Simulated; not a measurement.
# B6Ba2H6, r2SCAN: a self-consistent calculation at fixed positions

Program: an electronic-structure code (development build), plane waves with its own PAW datasets. The cell is a known structure type with other elements put in, at an estimated volume. It was generated, and needn't be a real material.

## Input

Lengths are in Å, energies in eV and positions fractional. Keys for the starting density, mixing and convergence are left out.

```yaml
crystal:
  lattice:
    - [0.0, 4.407838, 4.407838]
    - [4.407838, 0.0, 4.407838]
    - [4.407838, 4.407838, 0.0]
  atoms:
    - { symbol: B, position: [0.8622, 0.1378, 0.1378] }
    - { symbol: B, position: [0.1378, 0.8622, 0.1378] }
    - { symbol: B, position: [0.1378, 0.8622, 0.8622] }
    - { symbol: B, position: [0.8622, 0.1378, 0.8622] }
    - { symbol: B, position: [0.1378, 0.1378, 0.8622] }
    - { symbol: B, position: [0.8622, 0.8622, 0.1378] }
    - { symbol: Ba, position: [0.25, 0.25, 0.25] }
    - { symbol: Ba, position: [0.75, 0.75, 0.75] }
    - { symbol: H, position: [0.7428, 0.2572, 0.2572] }
    - { symbol: H, position: [0.2572, 0.7428, 0.2572] }
    - { symbol: H, position: [0.2572, 0.7428, 0.7428] }
    - { symbol: H, position: [0.7428, 0.2572, 0.7428] }
    - { symbol: H, position: [0.2572, 0.2572, 0.7428] }
    - { symbol: H, position: [0.7428, 0.7428, 0.2572] }
kpoints:
  mp_grid: { grid: [4, 4, 4], shift: [0.0, 0.0, 0.0] }
magnetization:
  spin_polarized: false
scf:
  occupations: { method: gaussian, width: 0.1326 }
  lower_state_search: "off"
hamiltonian:
  pseudopotentials: { kind: paw }
  xc: r2scan
basis:
  ecutwfc: 500
```

## Result

- Free energy: -12966.6913 eV per cell, -926.1922 eV per atom (its zero depends on the PAW datasets)
- Energy extrapolated to zero smearing: -12966.6849 eV per cell
- Valence electrons: 44
- k-points at the start of the run: 8
- Spin: not polarised

Electrons near each atom are the smooth valence density's integral over a sphere (radii in Å: B 1.15, Ba 1.40, H 0.66). The spheres may overlap, only waves up to 11 Å⁻¹ are summed, and the values aren't ionic charges.

| Atom | Electrons |
|---|---|
| B 1 | 3.86 |
| B 2 | 3.86 |
| B 3 | 3.86 |
| B 4 | 3.86 |
| B 5 | 3.86 |
| B 6 | 3.86 |
| Ba 7 | 7.40 |
| Ba 8 | 7.40 |
| H 9 | 0.90 |
| H 10 | 0.90 |
| H 11 | 0.90 |
| H 12 | 0.90 |
| H 13 | 0.90 |
| H 14 | 0.90 |

Long-wave Fourier components of the smooth valence density, as its integral over the cell times exp(-iG·r), in electrons:

| h k l | d, Å | Re | Im |
|---|---|---|---|
| 0 0 1 | 5.090 | 8.97 | 0.00 |
| 0 1 0 | 5.090 | 8.97 | 0.00 |
| 1 0 0 | 5.090 | 8.97 | 0.00 |
| 1 1 1 | 5.090 | 8.97 | 0.00 |
| 0 1 1 | 4.408 | -1.97 | 0.00 |
| 1 0 1 | 4.408 | -1.97 | 0.00 |
| 1 1 0 | 4.408 | -1.97 | 0.00 |
| 0 1 -1 | 3.117 | 7.81 | 0.00 |
| 1 0 -1 | 3.117 | 7.81 | 0.00 |
| 1 1 2 | 3.117 | 7.81 | 0.00 |
| 1 -1 0 | 3.117 | 7.81 | 0.00 |
| 1 2 1 | 3.117 | 7.81 | 0.00 |
| 2 1 1 | 3.117 | 7.81 | 0.00 |
| 0 1 2 | 2.658 | 0.97 | 0.00 |

This state isn't known to be the ground state.
